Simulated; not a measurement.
# Se4Na4Cu4, PBE: a self-consistent calculation at fixed positions

Program: an electronic-structure code (development build), plane waves with its own PAW datasets. The cell is disordered. It was generated, and needn't be a real material.

## Input

Lengths are in Å, energies in eV and positions fractional. Keys for the starting density, mixing and convergence are left out.

```yaml
crystal:
  lattice:
    - [6.887028, -0.776257, 0.377465]
    - [0.57074, 5.714736, -0.244376]
    - [0.393299, -1.088814, 6.330336]
  atoms:
    - { symbol: Se, position: [0.675084, 0.452074, 0.599068] }
    - { symbol: Se, position: [0.425056, 0.841563, 0.343426] }
    - { symbol: Se, position: [0.959318, 0.46538, 0.80056] }
    - { symbol: Se, position: [0.020255, 0.969927, 0.725519] }
    - { symbol: Na, position: [0.715549, 0.520923, 0.191796] }
    - { symbol: Na, position: [0.117042, 0.596121, 0.225789] }
    - { symbol: Na, position: [0.558239, 0.034444, 0.999592] }
    - { symbol: Na, position: [0.937949, 0.082593, 0.227379] }
    - { symbol: Cu, position: [0.335824, 0.183557, 0.636803] }
    - { symbol: Cu, position: [0.279448, 0.640302, 0.646628] }
    - { symbol: Cu, position: [0.443894, 0.494686, 0.937242] }
    - { symbol: Cu, position: [0.706419, 0.899929, 0.56085] }
kpoints:
  mp_grid: { grid: [3, 3, 3], shift: [0.0, 0.5, 0.0] }
magnetization:
  spin_polarized: false
scf:
  occupations: { method: fermi_dirac }
  lower_state_search: "off"
hamiltonian:
  pseudopotentials: { kind: paw }
  xc: pbe
basis:
  ecutwfc: 420
```

## Result

- Free energy: -54322.6469 eV per cell, -4526.8872 eV per atom (its zero depends on the PAW datasets)
- Energy extrapolated to zero smearing: -54322.5668 eV per cell
- Valence electrons: 176
- k-points at the start of the run: 14
- Spin: not polarised

Electrons near each atom are the smooth valence density's integral over a sphere (radii in Å: Se 1.40, Na 1.40, Cu 1.40). The spheres may overlap, only waves up to 11 Å⁻¹ are summed, and the values aren't ionic charges.

| Atom | Electrons |
|---|---|
| Se 1 | 15.03 |
| Se 2 | 15.11 |
| Se 3 | 14.93 |
| Se 4 | 14.97 |
| Na 5 | 8.50 |
| Na 6 | 8.36 |
| Na 7 | 8.33 |
| Na 8 | 8.21 |
| Cu 9 | 18.39 |
| Cu 10 | 18.41 |
| Cu 11 | 18.40 |
| Cu 12 | 18.34 |

Long-wave Fourier components of the smooth valence density, as the integral over the cell of the density times exp(-iG·r), in electrons:

| h k l | d, Å | Re | Im |
|---|---|---|---|
| 1 0 0 | 6.879 | -21.0 | -5.08 |
| 0 0 1 | 6.244 | -26.4 | 41.8 |
| 0 1 0 | 5.627 | -12.9 | 14.4 |
| 1 0 1 | 4.963 | 16.5 | 3.38 |
| 0 1 -1 | 4.681 | -32.6 | -2.11 |
| 1 1 0 | 4.382 | 9.72 | 1.98 |
| 1 0 -1 | 4.345 | -6.72 | -4.93 |
| 1 -1 0 | 4.329 | 3.03 | 9.90 |
| 1 -1 1 | 4.041 | 10.6 | 16.0 |
| 0 1 1 | 3.812 | -9.63 | -22.3 |
| 1 1 -1 | 3.719 | 25.2 | 2.98 |
| 1 1 1 | 3.468 | -4.22 | 6.47 |
| 2 0 0 | 3.439 | 3.09 | 14.4 |
| 1 -1 -1 | 3.214 | -7.53 | -17.6 |

This state isn't known to be the ground state.
